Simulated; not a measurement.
# S2O8Hg4, PBE: a self-consistent calculation at fixed positions

Program: an electronic-structure code (development build), plane waves with its own PAW datasets. The cell is a known structure type with other elements put in, then strained and with its atoms displaced. It was generated, and needn't be a real material.

## Input

Lengths are in Å, energies in eV and positions fractional. Keys for the starting density, mixing and convergence are left out.

```yaml
crystal:
  lattice:
    - [6.553298, 0.035773, 0.026855]
    - [0.025838, 4.692058, 0.133197]
    - [-0.114063, 0.245939, 8.507457]
  atoms:
    - { symbol: S, position: [0.498016, 0.543297, 0.748058] }
    - { symbol: S, position: [0.506801, 0.445342, 0.252914] }
    - { symbol: O, position: [0.716015, 0.374617, 0.25296] }
    - { symbol: O, position: [0.283534, 0.373155, 0.242795] }
    - { symbol: O, position: [0.278114, 0.615863, 0.741043] }
    - { symbol: O, position: [0.726919, 0.627823, 0.757389] }
    - { symbol: Hg, position: [0.194061, 0.04137, 0.011586] }
    - { symbol: Hg, position: [0.8021, 0.039211, 0.482062] }
    - { symbol: Hg, position: [0.804354, 0.953824, 0.986316] }
    - { symbol: Hg, position: [0.198721, 0.964901, 0.515822] }
    - { symbol: O, position: [0.504648, 0.772656, 0.093953] }
    - { symbol: O, position: [0.496474, 0.772527, 0.406786] }
    - { symbol: O, position: [0.497358, 0.227855, 0.909878] }
    - { symbol: O, position: [0.506651, 0.233136, 0.595537] }
kpoints:
  mp_grid: { grid: [3, 4, 2], shift: [0.5, 0.5, 0.0] }
magnetization:
  spin_polarized: false
scf:
  occupations: { method: fermi_dirac, width: 0.0313 }
  lower_state_search: "off"
hamiltonian:
  pseudopotentials: { kind: paw }
  xc: pbe
basis:
  ecutwfc: 420
```

## Result

- Free energy: -61581.0844 eV per cell, -4398.6489 eV per atom (its zero depends on the PAW datasets)
- Energy extrapolated to zero smearing: -61581.0788 eV per cell
- Valence electrons: 140
- k-points at the start of the run: 12
- Spin: not polarised

Electrons near each atom are the smooth valence density's integral over a sphere (radii in Å: S 1.32, O 0.95, Hg 1.40). The spheres may overlap, only waves up to 11 Å⁻¹ are summed, and the values aren't ionic charges.

| Atom | Electrons |
|---|---|
| S 1 | 7.21 |
| S 2 | 7.74 |
| O 3 | 5.91 |
| O 4 | 5.74 |
| O 5 | 5.80 |
| O 6 | 5.68 |
| Hg 7 | 18.47 |
| Hg 8 | 18.47 |
| Hg 9 | 18.48 |
| Hg 10 | 18.47 |
| O 11 | 5.46 |
| O 12 | 5.42 |
| O 13 | 5.47 |
| O 14 | 5.44 |

Long-wave Fourier components of the smooth valence density, as the integral over the cell of the density times exp(-iG·r), in electrons:

| h k l | d, Å | Re | Im |
|---|---|---|---|
| 0 0 1 | 8.497 | 0.12 | -0.04 |
| 1 0 0 | 6.553 | -12.8 | 0.37 |
| 1 0 -1 | 5.214 | -0.22 | -0.31 |
| 1 0 1 | 5.165 | 1.68 | 0.84 |
| 0 1 0 | 4.686 | 43.0 | -0.41 |
| 0 0 2 | 4.249 | 41.6 | 0.32 |
| 0 1 1 | 4.207 | -6.44 | 0.23 |
| 0 1 -1 | 4.008 | 6.18 | 0.99 |
| 1 1 0 | 3.833 | 23.9 | 0.54 |
| 1 -1 0 | 3.791 | 26.2 | -0.61 |
| 1 0 -2 | 3.581 | 31.3 | -0.62 |
| 1 0 2 | 3.549 | 9.55 | 0.25 |
| 1 1 1 | 3.549 | -20.5 | -0.25 |
| 1 -1 -1 | 3.531 | 7.19 | -0.61 |

This state isn't known to be the ground state.
